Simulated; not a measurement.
# SrAs2Cu4, r2SCAN: a self-consistent calculation at fixed positions

Program: an electronic-structure code (development build), plane waves with its own PAW datasets. The cell matches entry 1521016 of the Crystallography Open Database, at 0.997 times its volume per atom.

## Input

Lengths are in Å, energies in eV and positions fractional. Keys for the starting density, mixing and convergence are left out.

```yaml
crystal:
  lattice:
    - [2.099105, 3.635752, 0.0]
    - [-2.099105, 3.635752, 0.0]
    - [0.0, -2.423834, 7.808421]
  atoms:
    - { symbol: Sr, position: [0.0, 0.0, 0.0] }
    - { symbol: As, position: [0.2474, 0.2474, 0.7422] }
    - { symbol: As, position: [0.7526, 0.7526, 0.2578] }
    - { symbol: Cu, position: [0.1434, 0.1434, 0.4302] }
    - { symbol: Cu, position: [0.8566, 0.8566, 0.5698] }
    - { symbol: Cu, position: [0.4385, 0.4385, 0.3155] }
    - { symbol: Cu, position: [0.5615, 0.5615, 0.6845] }
kpoints:
  mp_grid: { grid: [5, 5, 3], shift: [0.0, 0.0, 0.0] }
magnetization:
  spin_polarized: false
scf:
  occupations: { method: tetrahedron }
  lower_state_search: "off"
hamiltonian:
  pseudopotentials: { kind: paw }
  xc: r2scan
basis:
  ecutwfc: 500
```

## Result

- Free energy: -39812.0036 eV per cell, -5687.4291 eV per atom (its zero depends on the PAW datasets)
- Valence electrons: 116
- k-points at the start of the run: 24
- Spin: not polarised

Electrons near each atom are the smooth valence density's integral over a sphere (radii in Å: Sr 1.40, As 1.40, Cu 1.40). The spheres may overlap, only waves up to 11 Å⁻¹ are summed, and the values aren't ionic charges.

| Atom | Electrons |
|---|---|
| Sr 1 | 8.03 |
| As 2 | 14.35 |
| As 3 | 14.35 |
| Cu 4 | 18.66 |
| Cu 5 | 18.66 |
| Cu 6 | 18.69 |
| Cu 7 | 18.69 |

Long-wave Fourier components of the smooth valence density, as its integral over the cell times exp(-iG·r), in electrons:

| h k l | d, Å | Re | Im |
|---|---|---|---|
| 0 0 1 | 7.808 | -40.2 | 0.00 |
| 0 0 2 | 3.904 | -18.7 | 0.00 |
| 1 0 0 | 3.593 | -3.64 | 0.00 |
| 0 1 0 | 3.593 | -3.64 | 0.00 |
| 1 1 -1 | 3.593 | -3.64 | 0.00 |
| 1 0 -1 | 3.472 | -1.58 | 0.00 |
| 1 1 0 | 3.472 | -1.58 | 0.00 |
| 0 1 -1 | 3.472 | -1.58 | 0.00 |
| 1 0 1 | 3.089 | -0.40 | 0.00 |
| 0 1 1 | 3.089 | -0.40 | 0.00 |
| 1 1 -2 | 3.089 | -0.40 | 0.00 |
| 1 0 -2 | 2.872 | 10.1 | 0.00 |
| 0 1 -2 | 2.872 | 10.1 | 0.00 |
| 1 1 1 | 2.872 | 10.1 | 0.00 |

This state isn't known to be the ground state.
